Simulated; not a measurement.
# Nb5Sr2O9, a composed functional: a self-consistent calculation at fixed positions

Program: an electronic-structure code (development build), plane waves with its own PAW datasets. The cell is strained, with displaced atoms. It was generated, and needn't be a real material.

## Input

Lengths are in Å, energies in eV and positions fractional. Keys for the starting density, mixing and convergence are left out.

```yaml
crystal:
  lattice:
    - [4.169215, -0.009421, 0.000526]
    - [-0.009421, 4.217622, -0.005823]
    - [0.001529, -0.016938, 12.493386]
  atoms:
    - { symbol: Nb, position: [0.993467, 0.507647, 0.485903] }
    - { symbol: Nb, position: [0.498692, 0.012153, 0.513944] }
    - { symbol: Nb, position: [0.524272, 0.495561, 0.331649] }
    - { symbol: Nb, position: [0.511775, 0.513199, 0.675696] }
    - { symbol: Nb, position: [0.492786, 0.46799, 0.004967] }
    - { symbol: Sr, position: [0.014774, 0.976467, 0.15697] }
    - { symbol: Sr, position: [0.006661, 0.98606, 0.829228] }
    - { symbol: O, position: [0.994381, 0.984643, 0.492359] }
    - { symbol: O, position: [0.013341, 0.495022, 0.329294] }
    - { symbol: O, position: [0.488631, 0.979138, 0.327558] }
    - { symbol: O, position: [0.014106, 0.487977, 0.68525] }
    - { symbol: O, position: [0.511194, 0.012558, 0.680104] }
    - { symbol: O, position: [0.521097, 0.485506, 0.160766] }
    - { symbol: O, position: [0.495484, 0.515812, 0.848002] }
    - { symbol: O, position: [0.002966, 0.491884, 0.010919] }
    - { symbol: O, position: [0.486208, 0.019044, 0.022575] }
kpoints:
  mp_grid: { grid: [4, 4, 2], shift: [0.0, 0.0, 0.0] }
magnetization:
  spin_polarized: false
scf:
  occupations: { method: fermi_dirac }
  lower_state_search: "off"
hamiltonian:
  pseudopotentials: { kind: paw }
  xc: { exchange: r2scan, correlation: pbe }
basis:
  ecutwfc: 500
```

## Result

- Free energy: -35062.2253 eV per cell, -2191.3891 eV per atom (its zero depends on the PAW datasets)
- Energy extrapolated to zero smearing: -35062.1734 eV per cell
- Valence electrons: 139
- k-points at the start of the run: 20
- Spin: not polarised

Electrons near each atom are the smooth valence density's integral over a sphere (radii in Å: Nb 1.40, Sr 1.40, O 0.95). The spheres may overlap, only waves up to 11 Å⁻¹ are summed, and the values aren't ionic charges.

| Atom | Electrons |
|---|---|
| Nb 1 | 11.72 |
| Nb 2 | 11.56 |
| Nb 3 | 11.60 |
| Nb 4 | 11.55 |
| Nb 5 | 11.88 |
| Sr 6 | 7.96 |
| Sr 7 | 7.94 |
| O 8 | 5.86 |
| O 9 | 5.85 |
| O 10 | 5.74 |
| O 11 | 5.74 |
| O 12 | 5.80 |
| O 13 | 5.78 |
| O 14 | 5.76 |
| O 15 | 5.75 |
| O 16 | 5.78 |

Long-wave Fourier components of the smooth valence density, as its integral over the cell times exp(-iG·r), in electrons:

| h k l | d, Å | Re | Im |
|---|---|---|---|
| 0 0 1 | 12.493 | -12.5 | -1.08 |
| 0 0 2 | 6.247 | 11.5 | -1.44 |
| 0 1 0 | 4.218 | -19.9 | -0.68 |
| 1 0 0 | 4.169 | -19.6 | 0.35 |
| 0 0 3 | 4.165 | 11.3 | -9.08 |
| 0 1 -1 | 3.999 | -4.40 | -3.51 |
| 0 1 1 | 3.993 | -4.90 | -0.81 |
| 1 0 1 | 3.955 | -4.12 | -2.98 |
| 1 0 -1 | 3.954 | -4.87 | -1.25 |
| 0 1 -2 | 3.500 | 5.54 | 1.14 |
| 0 1 2 | 3.491 | 2.93 | -6.56 |
| 1 0 2 | 3.468 | 4.37 | 2.91 |
| 1 0 -2 | 3.467 | 3.87 | -4.43 |
| 0 0 4 | 3.123 | 11.4 | -2.79 |

This state isn't known to be the ground state.
